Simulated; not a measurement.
# PbLuPd, PBE: a self-consistent calculation at fixed positions

Program: an electronic-structure code (development build), plane waves with its own PAW datasets. The cell is a known structure type with other elements put in, then strained and with its atoms displaced. It was generated, and needn't be a real material.

## Input

Lengths are in Å, energies in eV and positions fractional. Keys for the starting density, mixing and convergence are left out.

```yaml
crystal:
  lattice:
    - [0.000829, 3.326325, 3.355055]
    - [3.313164, 0.005448, 3.350436]
    - [3.300369, 3.308911, 0.018243]
  atoms:
    - { symbol: Pb, position: [0.000886, 0.998959, 0.028368] }
    - { symbol: Lu, position: [0.478586, 0.518931, 0.492593] }
    - { symbol: Pd, position: [0.271436, 0.228992, 0.300563] }
kpoints:
  mp_grid: { grid: [5, 5, 5], shift: [0.0, 0.5, 0.0] }
magnetization:
  spin_polarized: false
scf:
  occupations: { method: methfessel_paxton, width: 0.0129 }
  lower_state_search: "off"
hamiltonian:
  pseudopotentials: { kind: paw }
  xc: pbe
basis:
  ecutwfc: 420
```

## Result

- Free energy: -33613.3244 eV per cell, -11204.4415 eV per atom (its zero depends on the PAW datasets)
- Energy extrapolated to zero smearing: -33613.3244 eV per cell
- Valence electrons: 57
- k-points at the start of the run: 63
- Spin: not polarised

Electrons near each atom are the smooth valence density's integral over a sphere (radii in Å: Pb 1.40, Lu 1.40, Pd 1.40). The spheres may overlap, only waves up to 11 Å⁻¹ are summed, and the values aren't ionic charges.

| Atom | Electrons |
|---|---|
| Pb 1 | 12.17 |
| Lu 2 | 22.86 |
| Pd 3 | 17.45 |

Long-wave Fourier components of the smooth valence density, as its integral over the cell times exp(-iG·r), in electrons:

| h k l | d, Å | Re | Im |
|---|---|---|---|
| 1 1 1 | 3.845 | -5.79 | 10.2 |
| 1 0 0 | 3.844 | -11.7 | -16.3 |
| 0 1 0 | 3.837 | -8.06 | -11.2 |
| 0 0 1 | 3.817 | -14.5 | -15.5 |
| 1 1 0 | 3.344 | 13.9 | 0.33 |
| 1 0 1 | 3.315 | 14.6 | 7.25 |
| 0 1 1 | 3.306 | 13.8 | -0.40 |
| 2 1 1 | 2.362 | 28.0 | -2.20 |
| 1 2 1 | 2.356 | 28.9 | -3.48 |
| 1 0 -1 | 2.346 | 28.9 | 3.88 |
| 0 1 -1 | 2.346 | 27.9 | 2.58 |
| 1 -1 0 | 2.345 | 28.3 | 1.17 |
| 1 1 2 | 2.337 | 26.8 | -5.73 |
| 2 2 1 | 2.018 | -10.8 | -8.75 |

This state isn't known to be the ground state.
